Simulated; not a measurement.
# Bi4Zr6Ru6, a composed functional +U: a self-consistent calculation at fixed positions

Program: an electronic-structure code (development build), plane waves with its own PAW datasets. The cell is a known structure type with other elements put in, then strained and with its atoms displaced. It was generated, and needn't be a real material.

## Input

Lengths are in Å, energies in eV and positions fractional. Keys for the starting density, mixing and convergence are left out.

```yaml
crystal:
  lattice:
    - [8.278905, 0.019363, 0.022195]
    - [-4.122684, 7.19041, 0.017858]
    - [0.015436, 0.023254, 5.762905]
  atoms:
    - { symbol: Bi, position: [0.333026, 0.674928, 0.01582] }
    - { symbol: Bi, position: [0.623173, 0.287385, 0.477569] }
    - { symbol: Bi, position: [0.658216, 0.340508, 0.985636] }
    - { symbol: Bi, position: [0.320457, 0.643765, 0.494766] }
    - { symbol: Zr, position: [0.272271, 0.989292, 0.243235] }
    - { symbol: Zr, position: [0.270235, 0.27471, 0.671201] }
    - { symbol: Zr, position: [0.04327, 0.305909, 0.249701] }
    - { symbol: Zr, position: [0.750244, 0.015627, 0.764503] }
    - { symbol: Zr, position: [0.783032, 0.793595, 0.238867] }
    - { symbol: Zr, position: [0.989291, 0.730856, 0.769158] }
    - { symbol: Ru, position: [0.575345, 0.960646, 0.283636] }
    - { symbol: Ru, position: [0.583389, 0.605837, 0.800673] }
    - { symbol: Ru, position: [0.95506, 0.588766, 0.200139] }
    - { symbol: Ru, position: [0.394716, 0.040512, 0.77909] }
    - { symbol: Ru, position: [0.430998, 0.411696, 0.243964] }
    - { symbol: Ru, position: [0.966647, 0.40502, 0.68692] }
kpoints:
  mp_grid: { grid: [3, 3, 3], shift: [0.0, 0.5, 0.0] }
magnetization:
  spin_polarized: false
scf:
  occupations: { method: fermi_dirac, width: 0.1025 }
  lower_state_search: "off"
hamiltonian:
  pseudopotentials: { kind: paw }
  xc: { exchange: { pbe: 0.63, rpw86: 0.37 }, correlation: pbe }
  hubbard:
    projectors: all-electron-ortho-atomic
    sites: [{ species: Ru, l: d, u_eff: 3.27 }]
basis:
  ecutwfc: 420
```

## Result

- Free energy: -110248.2147 eV per cell, -6890.5134 eV per atom (its zero depends on the PAW datasets)
- Energy extrapolated to zero smearing: -110247.9767 eV per cell
- Valence electrons: 228
- k-points at the start of the run: 14
- Spin: not polarised

Electrons near each atom are the smooth valence density's integral over a sphere (radii in Å: Bi 1.40, Zr 1.40, Ru 1.40). The spheres may overlap, only waves up to 11 Å⁻¹ are summed, and the values aren't ionic charges.

| Atom | Electrons |
|---|---|
| Bi 1 | 13.06 |
| Bi 2 | 13.14 |
| Bi 3 | 13.15 |
| Bi 4 | 13.08 |
| Zr 5 | 9.94 |
| Zr 6 | 10.00 |
| Zr 7 | 9.93 |
| Zr 8 | 9.79 |
| Zr 9 | 9.89 |
| Zr 10 | 9.92 |
| Ru 11 | 15.37 |
| Ru 12 | 15.25 |
| Ru 13 | 15.32 |
| Ru 14 | 15.35 |
| Ru 15 | 15.35 |
| Ru 16 | 15.28 |

Eigenvalues of the Hubbard occupation matrices (for one spin):

- Ru 11 4d: 0.73 0.74 0.77 0.81 0.83
- Ru 12 4d: 0.72 0.75 0.78 0.80 0.83
- Ru 13 4d: 0.72 0.76 0.77 0.81 0.82
- Ru 14 4d: 0.70 0.74 0.78 0.83 0.83
- Ru 15 4d: 0.68 0.71 0.80 0.83 0.85
- Ru 16 4d: 0.71 0.75 0.77 0.81 0.82

Long-wave Fourier components of the smooth valence density, as its integral over the cell times exp(-iG·r), in electrons:

| h k l | d, Å | Re | Im |
|---|---|---|---|
| 0 1 0 | 7.200 | -27.3 | -1.13 |
| 1 0 0 | 7.192 | -31.1 | 0.76 |
| 1 -1 0 | 7.163 | -23.1 | -6.38 |
| 0 0 1 | 5.763 | 1.97 | -4.48 |
| 0 1 1 | 4.517 | 3.35 | 14.7 |
| 1 0 1 | 4.516 | -3.78 | 8.43 |
| 1 -1 1 | 4.491 | 6.14 | -10.3 |
| 1 -1 -1 | 4.489 | 0.49 | -9.51 |
| 0 1 -1 | 4.481 | -9.10 | 13.0 |
| 1 0 -1 | 4.478 | 0.40 | 4.15 |
| 1 1 0 | 4.161 | -13.3 | 5.89 |
| 1 -2 0 | 4.144 | 2.23 | -4.66 |
| 2 -1 0 | 4.139 | -8.43 | -0.49 |
| 0 2 0 | 3.600 | 5.45 | 3.67 |

This state isn't known to be the ground state.
